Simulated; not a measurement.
# Cs2Cl6Rb2, PBE: a self-consistent calculation at fixed positions

Program: an electronic-structure code (development build), plane waves with its own PAW datasets. The cell is a known structure type with other elements put in, at an estimated volume. It was generated, and needn't be a real material.

## Input

Lengths are in Å, energies in eV and positions fractional. Keys for the starting density, mixing and convergence are left out.

```yaml
crystal:
  lattice:
    - [7.953945, 0.0, 0.0]
    - [-3.976972, 6.88832, 0.0]
    - [0.0, 0.0, 6.757454]
  atoms:
    - { symbol: Cs, position: [0.3333, 0.6667, 0.75] }
    - { symbol: Cs, position: [0.6666, 0.3333, 0.25] }
    - { symbol: Cl, position: [0.1653, 0.8347, 0.25] }
    - { symbol: Cl, position: [0.3306, 0.1653, 0.75] }
    - { symbol: Cl, position: [0.1653, 0.3306, 0.25] }
    - { symbol: Cl, position: [0.8347, 0.1653, 0.75] }
    - { symbol: Cl, position: [0.6694, 0.8347, 0.25] }
    - { symbol: Cl, position: [0.8347, 0.6694, 0.75] }
    - { symbol: Rb, position: [0.0, 0.0, 0.0] }
    - { symbol: Rb, position: [0.0, 0.0, 0.5] }
kpoints:
  mp_grid: { grid: [3, 3, 3], shift: [0.0, 0.0, 0.0] }
magnetization:
  spin_polarized: false
scf:
  occupations: { method: methfessel_paxton, width: 0.1726 }
  lower_state_search: "off"
hamiltonian:
  pseudopotentials: { kind: paw }
  xc: pbe
basis:
  ecutwfc: 420
```

## Result

- Free energy: -24364.5421 eV per cell, -2436.4542 eV per atom (its zero depends on the PAW datasets)
- Energy extrapolated to zero smearing: -24364.5298 eV per cell
- Valence electrons: 78
- k-points at the start of the run: 8
- Spin: not polarised

Electrons near each atom are the smooth valence density's integral over a sphere (radii in Å: Cs 1.40, Cl 1.28, Rb 1.40). The spheres may overlap, only waves up to 11 Å⁻¹ are summed, and the values aren't ionic charges.

| Atom | Electrons |
|---|---|
| Cs 1 | 6.66 |
| Cs 2 | 6.66 |
| Cl 3 | 6.13 |
| Cl 4 | 6.13 |
| Cl 5 | 6.13 |
| Cl 6 | 6.13 |
| Cl 7 | 6.13 |
| Cl 8 | 6.13 |
| Rb 9 | 7.61 |
| Rb 10 | 7.61 |

Long-wave Fourier components of the smooth valence density, as its integral over the cell times exp(-iG·r), in electrons:

| h k l | d, Å | Re | Im |
|---|---|---|---|
| 0 1 0 | 6.888 | 14.6 | 0.00 |
| 1 0 0 | 6.888 | 14.6 | 0.00 |
| 1 -1 0 | 6.888 | 14.6 | 0.00 |
| 0 1 1 | 4.824 | -0.37 | 0.00 |
| 0 1 -1 | 4.824 | 0.37 | 0.00 |
| 1 0 1 | 4.824 | 0.37 | 0.00 |
| 1 0 -1 | 4.824 | -0.37 | 0.00 |
| 1 -1 1 | 4.824 | -0.37 | 0.00 |
| 1 -1 -1 | 4.824 | 0.37 | 0.00 |
| 1 1 0 | 3.977 | 10.8 | 0.00 |
| 1 -2 0 | 3.977 | 10.8 | 0.00 |
| 2 -1 0 | 3.977 | 10.8 | 0.01 |
| 0 2 0 | 3.444 | -6.58 | 0.00 |
| 2 0 0 | 3.444 | -6.57 | 0.00 |

This state isn't known to be the ground state.
